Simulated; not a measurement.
# Eu2As2Mn2F2, PBE: a self-consistent calculation at fixed positions

Program: an electronic-structure code (development build), plane waves with its own PAW datasets. The cell is strained, with displaced atoms. It was generated, and needn't be a real material.

## Input

Lengths are in Å, energies in eV and positions fractional. Keys for the starting density, mixing and convergence are left out.

```yaml
crystal:
  lattice:
    - [4.094919, -0.035635, 0.036821]
    - [-0.035635, 4.054977, 0.094188]
    - [0.081137, 0.207552, 9.251253]
  atoms:
    - { symbol: Eu, position: [0.473418, 0.013808, 0.33985], spin: 7.0 }
    - { symbol: Eu, position: [0.014361, 0.468931, 0.652153], spin: -7.0 }
    - { symbol: As, position: [0.011562, 0.540017, 0.166882] }
    - { symbol: As, position: [0.497692, 0.011717, 0.836644] }
    - { symbol: Mn, position: [0.989816, 0.995338, 0.001487], spin: 4.5 }
    - { symbol: Mn, position: [0.511312, 0.507831, 0.987541], spin: -4.5 }
    - { symbol: F, position: [0.504681, 0.523643, 0.510856] }
    - { symbol: F, position: [0.001952, 0.99313, 0.500648] }
kpoints:
  mp_grid: { grid: [5, 5, 2], shift: [0.5, 0.5, 0.5] }
magnetization:
  spin_polarized: true
scf:
  occupations: { method: gaussian, width: 0.2384 }
hamiltonian:
  pseudopotentials: { kind: paw }
  xc: pbe
total_charge: -2
basis:
  ecutwfc: 420
```

## Result

- Free energy: -36643.8287 eV per cell, -4580.4786 eV per atom (its zero depends on the PAW datasets)
- Energy extrapolated to zero smearing: -36643.7380 eV per cell
- Valence electrons: 110
- k-points at the start of the run: 25
- Spin: collinear
- Total spin moment of the cell: about -0.1 μB

Electrons near each atom are the smooth valence density's integral over a sphere (radii in Å: Eu 1.40, As 1.40, Mn 1.40, F 0.96). The spheres may overlap, only waves up to 11 Å⁻¹ are summed, and the values aren't ionic charges. The spin moments are the program's own, from other spheres that don't overlap.

| Atom | Electrons | Spin moment, μB |
|---|---|---|
| Eu 1 | 14.96 | 6.67 |
| Eu 2 | 14.98 | -6.65 |
| As 3 | 14.35 | -0.02 |
| As 4 | 14.42 | 0.02 |
| Mn 5 | 14.56 | 2.79 |
| Mn 6 | 14.53 | -2.90 |
| F 7 | 6.76 | 0.00 |
| F 8 | 6.76 | 0.00 |

Long-wave Fourier components of the smooth valence density, as its integral over the cell times exp(-iG·r), in electrons:

| h k l | d, Å | Re | Im |
|---|---|---|---|
| 0 0 1 | 9.243 | 12.2 | 0.87 |
| 0 0 2 | 4.621 | 15.6 | 0.61 |
| 1 0 0 | 4.094 | 0.11 | -2.42 |
| 0 1 0 | 4.051 | 0.59 | 0.80 |
| 0 1 1 | 3.775 | 4.87 | 1.65 |
| 1 0 1 | 3.769 | -2.19 | 0.46 |
| 1 0 -1 | 3.718 | 0.69 | 4.80 |
| 0 1 -1 | 3.650 | -3.32 | 3.38 |
| 0 1 2 | 3.118 | 1.38 | 37.1 |
| 1 0 2 | 3.093 | 0.75 | -34.4 |
| 0 0 3 | 3.081 | 8.92 | 5.55 |
| 1 0 -2 | 3.037 | 0.62 | 39.9 |
| 0 1 -2 | 2.979 | -2.29 | -31.8 |
| 1 -1 0 | 2.906 | -6.76 | -1.87 |

A later search on this cell and these settings reached a state 4.5 meV per atom lower, so the state above isn't the ground state.
